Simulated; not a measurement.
# Co4Sb4S4, r2SCAN: a self-consistent calculation at fixed positions

Program: an electronic-structure code (development build), plane waves with its own PAW datasets. The cell is a known structure type with other elements put in, then strained and with its atoms displaced. It was generated, and needn't be a real material.

## Input

Lengths are in Å, energies in eV and positions fractional. Keys for the starting density, mixing and convergence are left out.

```yaml
crystal:
  lattice:
    - [5.823746, -0.043882, 0.157838]
    - [-0.043882, 5.768563, -0.325633]
    - [0.157838, -0.325633, 5.884667]
  atoms:
    - { symbol: Co, position: [0.996474, 0.006467, 0.014575] }
    - { symbol: Co, position: [0.018602, 0.983381, 0.512257] }
    - { symbol: Co, position: [0.513556, 0.01092, 0.505886] }
    - { symbol: Co, position: [0.484829, 0.99671, 0.013693] }
    - { symbol: Sb, position: [0.375872, 0.383258, 0.390408] }
    - { symbol: Sb, position: [0.621061, 0.621797, 0.875176] }
    - { symbol: Sb, position: [0.118687, 0.373807, 0.882364] }
    - { symbol: Sb, position: [0.877288, 0.625838, 0.381377] }
    - { symbol: S, position: [0.62258, 0.373958, 0.615594] }
    - { symbol: S, position: [0.376799, 0.618293, 0.11905] }
    - { symbol: S, position: [0.880361, 0.368485, 0.116076] }
    - { symbol: S, position: [0.121374, 0.619731, 0.624034] }
kpoints:
  mp_grid: { grid: [3, 3, 3], shift: [0.0, 0.0, 0.5] }
magnetization:
  spin_polarized: false
scf:
  occupations: { method: fermi_dirac }
  lower_state_search: "off"
hamiltonian:
  pseudopotentials: { kind: paw }
  xc: r2scan
basis:
  ecutwfc: 500
```

## Result

- Free energy: -50114.9942 eV per cell, -4176.2495 eV per atom (its zero depends on the PAW datasets)
- Energy extrapolated to zero smearing: -50114.8134 eV per cell
- Valence electrons: 152
- k-points at the start of the run: 14
- Spin: not polarised

Electrons near each atom are the smooth valence density's integral over a sphere (radii in Å: Co 1.39, Sb 1.40, S 1.32). The spheres may overlap, only waves up to 11 Å⁻¹ are summed, and the values aren't ionic charges.

| Atom | Electrons |
|---|---|
| Co 1 | 16.52 |
| Co 2 | 16.55 |
| Co 3 | 16.48 |
| Co 4 | 16.44 |
| Sb 5 | 14.02 |
| Sb 6 | 14.34 |
| Sb 7 | 14.20 |
| Sb 8 | 14.13 |
| S 9 | 6.54 |
| S 10 | 6.27 |
| S 11 | 6.61 |
| S 12 | 6.19 |

Long-wave Fourier components of the smooth valence density, as the integral over the cell of the density times exp(-iG·r), in electrons:

| h k l | d, Å | Re | Im |
|---|---|---|---|
| 0 0 1 | 5.851 | -0.71 | -0.05 |
| 1 0 0 | 5.817 | 0.32 | -1.62 |
| 0 1 0 | 5.742 | 12.6 | 0.12 |
| 0 1 -1 | 4.346 | 0.42 | 0.12 |
| 1 0 1 | 4.238 | 0.81 | -0.54 |
| 1 -1 0 | 4.108 | 13.8 | -2.23 |
| 1 1 0 | 4.065 | -13.1 | -0.07 |
| 1 0 -1 | 4.021 | 0.88 | -0.54 |
| 0 1 1 | 3.888 | 0.92 | -2.61 |
| 1 -1 1 | 3.563 | -9.02 | 23.2 |
| 1 1 -1 | 3.405 | -9.18 | -23.6 |
| 1 1 1 | 3.275 | 8.77 | -22.4 |
| 1 -1 -1 | 3.192 | 7.78 | 19.8 |
| 0 0 2 | 2.925 | 53.2 | 17.3 |

This state isn't known to be the ground state. Spin polarisation was switched off, and a magnetic state may lie much lower.
